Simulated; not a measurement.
# PRbF6, HSE06: a self-consistent calculation at fixed positions

Program: an electronic-structure code (development build), plane waves with its own PAW datasets. The cell is a known structure type with other elements put in, at an estimated volume. It was generated, and needn't be a real material.

## Input

Lengths are in Å, energies in eV and positions fractional. Keys for the starting density, mixing and convergence are left out.

```yaml
crystal:
  lattice:
    - [3.663109, 2.114895, 2.498125]
    - [-3.663109, 2.114895, 2.498125]
    - [0.0, -4.229799, 2.498125]
  atoms:
    - { symbol: P, position: [0.0, 0.0, 0.0] }
    - { symbol: Rb, position: [0.5, 0.5, 0.5] }
    - { symbol: F, position: [0.716, 0.789, 0.103] }
    - { symbol: F, position: [0.103, 0.716, 0.789] }
    - { symbol: F, position: [0.789, 0.103, 0.716] }
    - { symbol: F, position: [0.284, 0.211, 0.897] }
    - { symbol: F, position: [0.897, 0.284, 0.211] }
    - { symbol: F, position: [0.211, 0.897, 0.284] }
kpoints:
  mp_grid: { grid: [2, 2, 2], shift: [0, 0, 0] }
magnetization:
  spin_polarized: false
scf:
  occupations: { method: fermi_dirac }
hamiltonian:
  pseudopotentials: { kind: paw }
  xc: hse06
basis:
  ecutwfc: 420
```

## Result

The hybrid ran on the mesh above. Its free energy and density were then corrected to a 4×4×4 mesh, by adding the change that a PBE run showed between the two meshes.

- Free energy: -8877.9556 eV per cell, -1109.7445 eV per atom (its zero depends on the PAW datasets)
- Valence electrons: 56
- k-points at the start of the run: 4
- Spin: not polarised

Electrons near each atom are the smooth valence density's integral over a sphere (radii in Å: P 1.39, Rb 1.40, F 0.96). The spheres may overlap, only waves up to 11 Å⁻¹ are summed, and the values aren't ionic charges.

| Atom | Electrons |
|---|---|
| P 1 | 6.51 |
| Rb 2 | 7.47 |
| F 3 | 6.71 |
| F 4 | 6.71 |
| F 5 | 6.71 |
| F 6 | 6.71 |
| F 7 | 6.71 |
| F 8 | 6.71 |

Long-wave Fourier components of the smooth valence density, as the integral over the cell of the density times exp(-iG·r), in electrons:

| h k l | d, Å | Re | Im |
|---|---|---|---|
| 1 0 0 | 4.842 | 7.09 | 0.00 |
| 0 0 1 | 4.842 | 7.09 | 0.00 |
| 0 1 0 | 4.842 | 7.09 | 0.00 |
| 0 1 -1 | 3.663 | 4.11 | 0.00 |
| 1 0 -1 | 3.663 | 4.11 | 0.00 |
| 1 -1 0 | 3.663 | 4.11 | 0.00 |
| 1 0 1 | 3.227 | 8.34 | 0.00 |
| 1 1 0 | 3.227 | 8.34 | 0.00 |
| 0 1 1 | 3.227 | 8.34 | 0.00 |
| 1 1 -1 | 2.921 | 3.71 | 0.00 |
| 1 -1 1 | 2.921 | 3.71 | 0.00 |
| 1 -1 -1 | 2.921 | 3.71 | 0.00 |
| 1 1 1 | 2.498 | -25.0 | 0.00 |
| 2 0 0 | 2.421 | -10.7 | 0.00 |

This state isn't known to be the ground state.
